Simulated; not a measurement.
# C2CdH2S2, a composed functional: a self-consistent calculation at fixed positions

Program: an electronic-structure code (development build), plane waves with its own PAW datasets. The cell is a known structure type with other elements put in, at an estimated volume. It was generated, and needn't be a real material.

## Input

Lengths are in Å, energies in eV and positions fractional. Keys for the starting density, mixing and convergence are left out.

```yaml
crystal:
  lattice:
    - [0.0, 4.015562, 0.0]
    - [5.403424, -2.007781, 0.0]
    - [0.588297, 0.0, -6.365788]
  atoms:
    - { symbol: C, position: [0.2597, 0.5194, 0.7739] }
    - { symbol: C, position: [0.7403, 0.4806, 0.2261] }
    - { symbol: Cd, position: [0.0, 0.0, 0.0] }
    - { symbol: H, position: [0.358, 0.716, 0.8362] }
    - { symbol: H, position: [0.642, 0.284, 0.1638] }
    - { symbol: S, position: [0.1269, 0.2538, 0.6778] }
    - { symbol: S, position: [0.8731, 0.7462, 0.3222] }
kpoints:
  mp_grid: { grid: [5, 4, 3], shift: [0.0, 0.5, 0.5] }
magnetization:
  spin_polarized: false
scf:
  occupations: { method: fermi_dirac }
  lower_state_search: "off"
hamiltonian:
  pseudopotentials: { kind: paw }
  xc: { exchange: b88, correlation: lda }
basis:
  ecutwfc: 420
```

## Result

- Free energy: -10712.4791 eV per cell, -1530.3542 eV per atom (its zero depends on the PAW datasets)
- Energy extrapolated to zero smearing: -10712.4201 eV per cell
- Valence electrons: 42
- k-points at the start of the run: 30
- Spin: not polarised

Electrons near each atom are the smooth valence density's integral over a sphere (radii in Å: C 1.06, Cd 1.40, H 0.66, S 1.32). The spheres may overlap, only waves up to 11 Å⁻¹ are summed, and the values aren't ionic charges.

| Atom | Electrons |
|---|---|
| C 1 | 3.93 |
| C 2 | 3.93 |
| Cd 3 | 18.87 |
| H 4 | 0.74 |
| H 5 | 0.74 |
| S 6 | 5.70 |
| S 7 | 5.70 |

Long-wave Fourier components of the smooth valence density, as its integral over the cell times exp(-iG·r), in electrons:

| h k l | d, Å | Re | Im |
|---|---|---|---|
| 0 0 1 | 6.366 | 15.6 | 0.00 |
| 0 1 0 | 5.380 | 9.92 | 0.00 |
| 0 1 1 | 4.309 | 20.3 | 0.00 |
| 0 1 -1 | 3.935 | 9.95 | 0.00 |
| 1 0 0 | 3.762 | 18.9 | 0.00 |
| 1 -1 0 | 3.762 | 18.9 | 0.00 |
| 1 0 1 | 3.285 | 21.7 | 0.00 |
| 1 -1 -1 | 3.285 | 21.7 | 0.00 |
| 1 0 -1 | 3.194 | 2.59 | 0.00 |
| 1 -1 1 | 3.194 | 2.59 | 0.00 |
| 0 0 2 | 3.183 | 5.27 | 0.00 |
| 0 1 2 | 2.857 | 12.6 | 0.00 |
| 0 2 0 | 2.690 | 11.2 | 0.00 |
| 1 1 0 | 2.675 | 11.1 | 0.00 |

This state isn't known to be the ground state.
